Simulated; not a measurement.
# O5Hg2Sn2, a composed functional: a self-consistent calculation at fixed positions

Program: an electronic-structure code (development build), plane waves with its own PAW datasets. The cell is a crystal's, with a point defect. It was generated, and needn't be a real material.

## Input

Lengths are in Å, energies in eV and positions fractional. Keys for the starting density, mixing and convergence are left out.

```yaml
crystal:
  lattice:
    - [2.931815, 4.875748, -0.234303]
    - [-2.642235, 4.70856, 0.035526]
    - [-0.359927, -3.306796, 5.412125]
  atoms:
    - { symbol: O, position: [0.562845, 0.974433, 0.73595] }
    - { symbol: O, position: [0.194134, 0.564176, 0.721897] }
    - { symbol: O, position: [0.436636, 0.053678, 0.28335] }
    - { symbol: O, position: [0.820317, 0.423315, 0.279835] }
    - { symbol: O, position: [0.030245, 0.790832, 0.285755] }
    - { symbol: Hg, position: [0.343818, 0.389409, 0.096495] }
    - { symbol: Hg, position: [0.627218, 0.647922, 0.914104] }
    - { symbol: Sn, position: [0.154095, 0.158264, 0.473073] }
    - { symbol: Sn, position: [0.84243, 0.821791, 0.51636] }
kpoints:
  mp_grid: { grid: [4, 4, 4], shift: [0.0, 0.0, 0.0] }
magnetization:
  spin_polarized: false
scf:
  occupations: { method: tetrahedron }
  lower_state_search: "off"
hamiltonian:
  pseudopotentials: { kind: paw }
  xc: { exchange: { pbe: 0.51, b88: 0.49 }, correlation: lyp }
basis:
  ecutwfc: 420
```

## Result

- Free energy: -42537.1571 eV per cell, -4726.3508 eV per atom (its zero depends on the PAW datasets)
- Valence electrons: 98
- k-points at the start of the run: 36
- Spin: not polarised

Electrons near each atom are the smooth valence density's integral over a sphere (radii in Å: O 0.95, Hg 1.40, Sn 1.40). The spheres may overlap, only waves up to 11 Å⁻¹ are summed, and the values aren't ionic charges.

| Atom | Electrons |
|---|---|
| O 1 | 5.60 |
| O 2 | 5.71 |
| O 3 | 5.63 |
| O 4 | 5.77 |
| O 5 | 5.64 |
| Hg 6 | 18.44 |
| Hg 7 | 18.45 |
| Sn 8 | 12.68 |
| Sn 9 | 12.63 |

Long-wave Fourier components of the smooth valence density, as its integral over the cell times exp(-iG·r), in electrons:

| h k l | d, Å | Re | Im |
|---|---|---|---|
| 0 0 1 | 5.324 | 1.30 | -6.94 |
| 1 1 -1 | 4.630 | -0.51 | 1.41 |
| 0 1 0 | 4.572 | -9.47 | 7.06 |
| 1 0 0 | 4.572 | -8.76 | -2.89 |
| 1 0 -1 | 4.400 | -17.4 | 5.86 |
| 1 1 0 | 4.037 | -20.3 | 5.04 |
| 0 1 -1 | 3.934 | -10.8 | 0.64 |
| 0 1 1 | 3.137 | -36.7 | 1.06 |
| 1 1 -2 | 3.123 | -31.1 | -5.34 |
| 1 0 1 | 2.954 | -30.5 | -6.09 |
| 2 1 -1 | 2.835 | 31.0 | 4.98 |
| 1 0 -2 | 2.817 | 17.5 | 1.03 |
| 1 -1 0 | 2.774 | 24.9 | -0.26 |
| 1 2 -1 | 2.699 | 29.2 | -4.99 |

This state isn't known to be the ground state.
